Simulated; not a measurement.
# EuAs, PBE with spin-orbit coupling: a self-consistent calculation at fixed positions

Program: an electronic-structure code (development build), plane waves with its own PAW datasets. The cell is a known structure type with other elements put in, then strained and with its atoms displaced. It was generated, and needn't be a real material.

## Input

Lengths are in Å, energies in eV and positions fractional. Keys for the starting density, mixing and convergence are left out.

```yaml
crystal:
  lattice:
    - [0.005563, 3.066778, 3.04444]
    - [3.046678, -0.010824, 3.060827]
    - [3.04455, 3.081037, -0.008696]
  atoms:
    - { symbol: Eu, position: [0.022633, 0.971121, 0.023654], spin: 7, spin_axis: [0.70288, 0.7113, -0.00201] }
    - { symbol: As, position: [0.500933, 0.509435, 0.511409] }
kpoints:
  mp_grid: { grid: [5, 5, 5], shift: [0.5, 0.0, 0.0] }
magnetization:
  noncollinear: true
  spin_orbit: true
scf:
  occupations: { method: fermi_dirac, width: 0.0197 }
hamiltonian:
  pseudopotentials: { kind: paw_fr }
  xc: pbe
basis:
  ecutwfc: 420
```

## Result

- Free energy: -13634.2970 eV per cell, -6817.1485 eV per atom (its zero depends on the PAW datasets)
- Energy extrapolated to zero smearing: -13634.2949 eV per cell
- Valence electrons: 32
- k-points at the start of the run: 125
- Spin: spinor wavefunctions
- Total spin moment of the cell: about (3.8, 4.9, -0.1) μB

Electrons near each atom are the smooth valence density's integral over a sphere (radii in Å: Eu 1.40, As 1.40). The spheres may overlap, only waves up to 11 Å⁻¹ are summed, and the values aren't ionic charges. The spin moments are the program's own, under a smooth weight round each atom that overlaps its neighbours', so an atom can show some of a neighbour's spin and they needn't add up to the total.

| Atom | Electrons | Spin moment (x, y, z), μB |
|---|---|---|
| Eu 1 | 14.70 | 3.75, 4.82, -0.08 |
| As 2 | 14.07 | -0.08, -0.11, 0.00 |

Long-wave Fourier components of the smooth valence density, as its integral over the cell times exp(-iG·r), in electrons:

| h k l | d, Å | Re | Im |
|---|---|---|---|
| 0 1 0 | 3.544 | -0.35 | 2.66 |
| 0 0 1 | 3.541 | -0.29 | -0.83 |
| 1 1 1 | 3.528 | -0.16 | 0.33 |
| 1 0 0 | 3.519 | -0.32 | -1.49 |
| 1 0 1 | 3.079 | 19.7 | -3.61 |
| 1 1 0 | 3.057 | 20.0 | -0.29 |
| 0 1 1 | 3.043 | 19.8 | -1.02 |
| 0 1 -1 | 2.178 | 14.1 | 2.29 |
| 1 1 2 | 2.166 | 14.0 | -3.31 |
| 1 -1 0 | 2.163 | 14.0 | -1.72 |
| 2 1 1 | 2.161 | 14.1 | -2.76 |
| 1 2 1 | 2.159 | 14.2 | -1.01 |
| 1 0 -1 | 2.154 | 14.3 | 0.55 |
| 1 0 2 | 1.858 | -1.70 | -1.27 |

This state isn't known to be the ground state.
